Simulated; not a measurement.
# Ho2BaCoO5, PBE: a self-consistent calculation at fixed positions

Program: an electronic-structure code (development build), plane waves with its own PAW datasets. The cell is a known structure type with other elements put in, then strained and with its atoms displaced. It was generated, and needn't be a real material.

## Input

Lengths are in Å, energies in eV and positions fractional. Keys for the starting density, mixing and convergence are left out.

```yaml
crystal:
  lattice:
    - [4.7e-05, 5.637748, -0.013184]
    - [3.634933, 3.1e-05, 0.018121]
    - [1.79029, 2.831852, -5.621228]
  atoms:
    - { symbol: Ho, position: [0.197224, 0.718885, 0.596009] }
    - { symbol: Ho, position: [0.801448, 0.311891, 0.399068] }
    - { symbol: Ba, position: [0.508375, 0.516563, 0.991257] }
    - { symbol: Co, position: [0.007681, 0.957612, 0.01565] }
    - { symbol: O, position: [0.400771, 0.165591, 0.689762] }
    - { symbol: O, position: [0.916351, 0.157785, 0.702989] }
    - { symbol: O, position: [0.620358, 0.861575, 0.298055] }
    - { symbol: O, position: [0.095802, 0.843786, 0.316746] }
    - { symbol: O, position: [0.99547, 0.501625, 0.994363] }
kpoints:
  mp_grid: { grid: [4, 5, 3], shift: [0.0, 0.0, 0.5] }
magnetization:
  spin_polarized: false
scf:
  occupations: { method: fermi_dirac }
  lower_state_search: "off"
hamiltonian:
  pseudopotentials: { kind: paw }
  xc: pbe
basis:
  ecutwfc: 420
```

## Result

- Free energy: -36555.6357 eV per cell, -4061.7373 eV per atom (its zero depends on the PAW datasets)
- Energy extrapolated to zero smearing: -36554.9648 eV per cell
- Valence electrons: 99
- k-points at the start of the run: 31
- Spin: not polarised

Electrons near each atom are the smooth valence density's integral over a sphere (radii in Å: Ho 1.40, Ba 1.40, Co 1.39, O 0.95). The spheres may overlap, only waves up to 11 Å⁻¹ are summed, and the values aren't ionic charges.

| Atom | Electrons |
|---|---|
| Ho 1 | 19.31 |
| Ho 2 | 19.26 |
| Ba 3 | 7.41 |
| Co 4 | 17.52 |
| O 5 | 5.67 |
| O 6 | 5.67 |
| O 7 | 5.67 |
| O 8 | 5.70 |
| O 9 | 5.86 |

Long-wave Fourier components of the smooth valence density, as its integral over the cell times exp(-iG·r), in electrons:

| h k l | d, Å | Re | Im |
|---|---|---|---|
| 0 0 1 | 5.623 | -9.18 | -1.25 |
| 1 0 1 | 5.049 | 24.5 | -1.04 |
| 1 0 0 | 5.031 | 26.0 | 0.04 |
| 0 1 0 | 3.469 | 6.25 | 4.33 |
| 0 1 1 | 3.449 | 5.92 | 2.46 |
| 1 0 2 | 3.128 | -9.61 | -3.19 |
| 1 0 -1 | 3.115 | -10.2 | 1.64 |
| 1 1 1 | 3.055 | -14.7 | 2.90 |
| 1 -1 0 | 3.055 | -15.6 | -6.67 |
| 2 0 1 | 2.819 | 28.0 | 0.52 |
| 0 0 2 | 2.812 | 14.4 | -1.19 |
| 1 -1 1 | 2.696 | 30.1 | -1.17 |
| 1 1 0 | 2.691 | 30.1 | 1.07 |
| 1 1 2 | 2.678 | 30.5 | -0.75 |

This state isn't known to be the ground state.
